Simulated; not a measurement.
# Ti2Co4, a composed functional: a self-consistent calculation at fixed positions

Program: an electronic-structure code (development build), plane waves with its own PAW datasets. The cell is a known structure type with other elements put in, at an estimated volume. It was generated, and needn't be a real material.

## Input

Lengths are in Å, energies in eV and positions fractional. Keys for the starting density, mixing and convergence are left out.

```yaml
crystal:
  lattice:
    - [0.0, 3.32611, 3.32611]
    - [3.32611, 0.0, 3.32611]
    - [3.32611, 3.32611, 0.0]
  atoms:
    - { symbol: Ti, position: [0.0, 0.0, 0.0], spin: 1.0 }
    - { symbol: Ti, position: [0.25, 0.25, 0.25], spin: 1.0 }
    - { symbol: Co, position: [0.625, 0.625, 0.625], spin: 3.0 }
    - { symbol: Co, position: [0.125, 0.625, 0.625], spin: 3.0 }
    - { symbol: Co, position: [0.625, 0.625, 0.125], spin: 3.0 }
    - { symbol: Co, position: [0.625, 0.125, 0.625], spin: 3.0 }
kpoints:
  mp_grid: { grid: [5, 5, 5], shift: [0.0, 0.0, 0.0] }
magnetization:
  spin_polarized: true
scf:
  occupations: { method: fermi_dirac }
hamiltonian:
  pseudopotentials: { kind: paw }
  xc: { exchange: { rpbe: 0.17, rpw86: 0.83 }, correlation: pbesol }
basis:
  ecutwfc: 420
```

## Result

- Free energy: -25659.4674 eV per cell, -4276.5779 eV per atom (its zero depends on the PAW datasets)
- Energy extrapolated to zero smearing: -25659.3261 eV per cell
- Valence electrons: 92
- k-points at the start of the run: 10
- Spin: collinear, with every site's spin moment under 0.01 μB

Electrons near each atom are the smooth valence density's integral over a sphere (radii in Å: Ti 1.40, Co 1.39). The spheres may overlap, only waves up to 11 Å⁻¹ are summed, and the values aren't ionic charges.

| Atom | Electrons |
|---|---|
| Ti 1 | 10.96 |
| Ti 2 | 10.96 |
| Co 3 | 17.12 |
| Co 4 | 17.12 |
| Co 5 | 17.12 |
| Co 6 | 17.12 |

Long-wave Fourier components of the smooth valence density, as its integral over the cell times exp(-iG·r), in electrons:

| h k l | d, Å | Re | Im |
|---|---|---|---|
| 0 1 0 | 3.841 | -11.2 | 11.2 |
| 1 0 0 | 3.841 | -11.2 | 11.2 |
| 0 0 1 | 3.841 | -11.2 | 11.2 |
| 1 1 1 | 3.841 | -11.2 | -11.2 |
| 0 1 -1 | 2.352 | 11.6 | 0.00 |
| 1 0 -1 | 2.352 | 11.6 | 0.00 |
| 1 2 1 | 2.352 | 11.6 | 0.00 |
| 1 -1 0 | 2.352 | 11.6 | 0.00 |
| 2 1 1 | 2.352 | 11.6 | 0.00 |
| 1 1 2 | 2.352 | 11.6 | 0.00 |
| 0 2 1 | 2.006 | 18.4 | 18.4 |
| 1 1 -1 | 2.006 | 18.4 | -18.4 |
| 1 2 0 | 2.006 | 18.4 | 18.4 |
| 1 -1 1 | 2.006 | 18.4 | -18.4 |

This state isn't known to be the ground state.
